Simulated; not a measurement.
# Sb2Nb6, PBE: a self-consistent calculation at fixed positions

Program: an electronic-structure code (development build), plane waves with its own PAW datasets. The cell matches entry 1538075 of the Crystallography Open Database, at 0.961 times its volume per atom.

## Input

Lengths are in Å, energies in eV and positions fractional. Keys for the starting density, mixing and convergence are left out.

```yaml
crystal:
  lattice:
    - [5.19405354, 0.0, 0.0]
    - [0.0, 5.19405354, 0.0]
    - [0.0, 0.0, 5.19405354]
  atoms:
    - { symbol: Sb, position: [0.0, 0.0, 0.0] }
    - { symbol: Sb, position: [0.5, 0.5, 0.5] }
    - { symbol: Nb, position: [0.25, 0.0, 0.5] }
    - { symbol: Nb, position: [0.5, 0.75, 0.0] }
    - { symbol: Nb, position: [0.75, 0.0, 0.5] }
    - { symbol: Nb, position: [0.5, 0.25, 0.0] }
    - { symbol: Nb, position: [0.0, 0.5, 0.75] }
    - { symbol: Nb, position: [0.0, 0.5, 0.25] }
kpoints:
  mp_grid: { grid: [4, 4, 4], shift: [0.0, 0.0, 0.0] }
magnetization:
  spin_polarized: false
scf:
  occupations: { method: fermi_dirac, width: 0.0599 }
hamiltonian:
  pseudopotentials: { kind: paw }
  xc: pbe
basis:
  ecutwfc: 420
```

## Result

- Free energy: -40284.7472 eV per cell, -5035.5934 eV per atom (its zero depends on the PAW datasets)
- Energy extrapolated to zero smearing: -40284.7272 eV per cell
- Valence electrons: 108
- k-points at the start of the run: 10
- Spin: not polarised

Electrons near each atom are the smooth valence density's integral over a sphere (radii in Å: Sb 1.40, Nb 1.40). The spheres may overlap, only waves up to 11 Å⁻¹ are summed, and the values aren't ionic charges.

| Atom | Electrons |
|---|---|
| Sb 1 | 13.51 |
| Sb 2 | 13.51 |
| Nb 3 | 11.59 |
| Nb 4 | 11.59 |
| Nb 5 | 11.59 |
| Nb 6 | 11.59 |
| Nb 7 | 11.59 |
| Nb 8 | 11.59 |

Long-wave Fourier components of the smooth valence density, as its integral over the cell times exp(-iG·r), in electrons:

| h k l | d, Å | Re | Im |
|---|---|---|---|
| 0 1 1 | 3.673 | 3.92 | 0.00 |
| 0 1 -1 | 3.673 | 3.92 | 0.00 |
| 1 0 1 | 3.673 | 3.92 | 0.00 |
| 1 0 -1 | 3.673 | 3.92 | 0.00 |
| 1 1 0 | 3.673 | 3.92 | 0.00 |
| 1 -1 0 | 3.673 | 3.92 | 0.00 |
| 0 0 2 | 2.597 | 27.0 | 0.00 |
| 0 2 0 | 2.597 | 27.0 | 0.00 |
| 2 0 0 | 2.597 | 27.0 | 0.00 |
| 0 1 2 | 2.323 | 19.1 | 0.00 |
| 0 1 -2 | 2.323 | 19.1 | 0.00 |
| 0 2 1 | 2.323 | -19.1 | 0.00 |
| 0 2 -1 | 2.323 | -19.1 | 0.00 |
| 1 0 2 | 2.323 | -19.1 | 0.00 |

This state isn't known to be the ground state.
